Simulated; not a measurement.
# LaPt3, PBE: a self-consistent calculation at fixed positions

Program: an electronic-structure code (development build), plane waves with its own PAW datasets. The cell is a known structure type with other elements put in, at an estimated volume. It was generated, and needn't be a real material.

## Input

Lengths are in Å, energies in eV and positions fractional. Keys for the starting density, mixing and convergence are left out.

```yaml
crystal:
  lattice:
    - [4.184001, 0.0, 0.0]
    - [0.0, 4.184001, 0.0]
    - [0.0, 0.0, 4.184001]
  atoms:
    - { symbol: La, position: [0.0, 0.0, 0.0] }
    - { symbol: Pt, position: [0.0, 0.5, 0.5] }
    - { symbol: Pt, position: [0.5, 0.0, 0.5] }
    - { symbol: Pt, position: [0.5, 0.5, 0.0] }
kpoints:
  mp_grid: { grid: [4, 4, 4], shift: [0.5, 0.5, 0.5] }
magnetization:
  spin_polarized: false
scf:
  occupations: { method: fermi_dirac }
  lower_state_search: "off"
hamiltonian:
  pseudopotentials: { kind: paw }
  xc: pbe
basis:
  ecutwfc: 420
```

## Result

- Free energy: -43822.5418 eV per cell, -10955.6355 eV per atom (its zero depends on the PAW datasets)
- Energy extrapolated to zero smearing: -43822.4996 eV per cell
- Valence electrons: 65
- k-points at the start of the run: 4
- Spin: not polarised

Electrons near each atom are the smooth valence density's integral over a sphere (radii in Å: La 1.40, Pt 1.40). The spheres may overlap, only waves up to 11 Å⁻¹ are summed, and the values aren't ionic charges.

| Atom | Electrons |
|---|---|
| La 1 | 8.51 |
| Pt 2 | 16.96 |
| Pt 3 | 16.96 |
| Pt 4 | 16.96 |

Long-wave Fourier components of the smooth valence density, as its integral over the cell times exp(-iG·r), in electrons:

| h k l | d, Å | Re | Im |
|---|---|---|---|
| 0 0 1 | 4.184 | -7.39 | 0.00 |
| 0 1 0 | 4.184 | -7.39 | 0.00 |
| 1 0 0 | 4.184 | -7.39 | 0.00 |
| 0 1 1 | 2.958 | -6.78 | 0.00 |
| 0 1 -1 | 2.958 | -6.78 | 0.00 |
| 1 0 1 | 2.958 | -6.78 | 0.00 |
| 1 0 -1 | 2.958 | -6.78 | 0.00 |
| 1 1 0 | 2.958 | -6.78 | 0.00 |
| 1 -1 0 | 2.958 | -6.78 | 0.00 |
| 1 1 1 | 2.416 | 28.0 | 0.00 |
| 1 1 -1 | 2.416 | 28.0 | 0.00 |
| 1 -1 1 | 2.416 | 28.0 | 0.00 |
| 1 -1 -1 | 2.416 | 28.0 | 0.00 |
| 0 0 2 | 2.092 | 22.3 | 0.00 |

This state isn't known to be the ground state.
